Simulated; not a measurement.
# ZrO, a composed functional: a self-consistent calculation at fixed positions

Program: an electronic-structure code (development build), plane waves with its own PAW datasets. The cell is a known structure type with other elements put in, then strained and with its atoms displaced. It was generated, and needn't be a real material.

## Input

Lengths are in Å, energies in eV and positions fractional. Keys for the starting density, mixing and convergence are left out.

```yaml
crystal:
  lattice:
    - [0.027043, 2.436374, 2.357289]
    - [2.387778, 0.025795, 2.358537]
    - [2.344215, 2.394059, 0.069358]
  atoms:
    - { symbol: Zr, position: [0.945753, 0.926961, 0.1217] }
    - { symbol: O, position: [0.258466, 0.205257, 0.280494] }
kpoints:
  mp_grid: { grid: [4, 4, 4], shift: [0, 0, 0] }
magnetization:
  spin_polarized: false
scf:
  occupations: { method: gaussian, width: 0.09 }
hamiltonian:
  pseudopotentials: { kind: paw }
  xc:
    exchange: pbe
    correlation: pbe
    exx: { coeff: 0.209, omega: 0.22 }
basis:
  ecutwfc: 420
```

## Result

The hybrid ran on the mesh above. Its free energy and density were then corrected to a 7×7×7 mesh, by adding the change that a PBE run showed between the two meshes.

- Free energy: -4754.2964 eV per cell, -2377.1482 eV per atom (its zero depends on the PAW datasets)
- Valence electrons: 18
- k-points at the start of the run: 36
- Spin: not polarised

Electrons near each atom are the smooth valence density's integral over a sphere (radii in Å: Zr 1.40, O 0.95). The spheres may overlap, only waves up to 11 Å⁻¹ are summed, and the values aren't ionic charges.

| Atom | Electrons |
|---|---|
| Zr 1 | 10.68 |
| O 2 | 5.96 |

Long-wave Fourier components of the smooth valence density, as its integral over the cell times exp(-iG·r), in electrons:

| h k l | d, Å | Re | Im |
|---|---|---|---|
| 1 1 1 | 2.771 | 5.26 | 4.31 |
| 0 1 0 | 2.731 | 5.90 | -1.57 |
| 1 0 0 | 2.727 | 4.79 | -2.32 |
| 0 0 1 | 2.663 | 2.99 | -7.43 |
| 1 0 1 | 2.401 | 0.20 | -0.84 |
| 0 1 1 | 2.352 | 0.21 | -1.64 |
| 1 1 0 | 2.322 | -0.81 | 2.18 |
| 2 1 1 | 1.694 | 4.39 | 0.73 |
| 1 -1 0 | 1.687 | 4.33 | -1.03 |
| 1 2 1 | 1.678 | 4.09 | 1.72 |
| 1 1 2 | 1.674 | 3.89 | -1.77 |
| 0 1 -1 | 1.645 | 2.71 | 2.92 |
| 1 0 -1 | 1.628 | 3.07 | 2.03 |
| 2 1 2 | 1.454 | 0.78 | -2.11 |

This state isn't known to be the ground state.
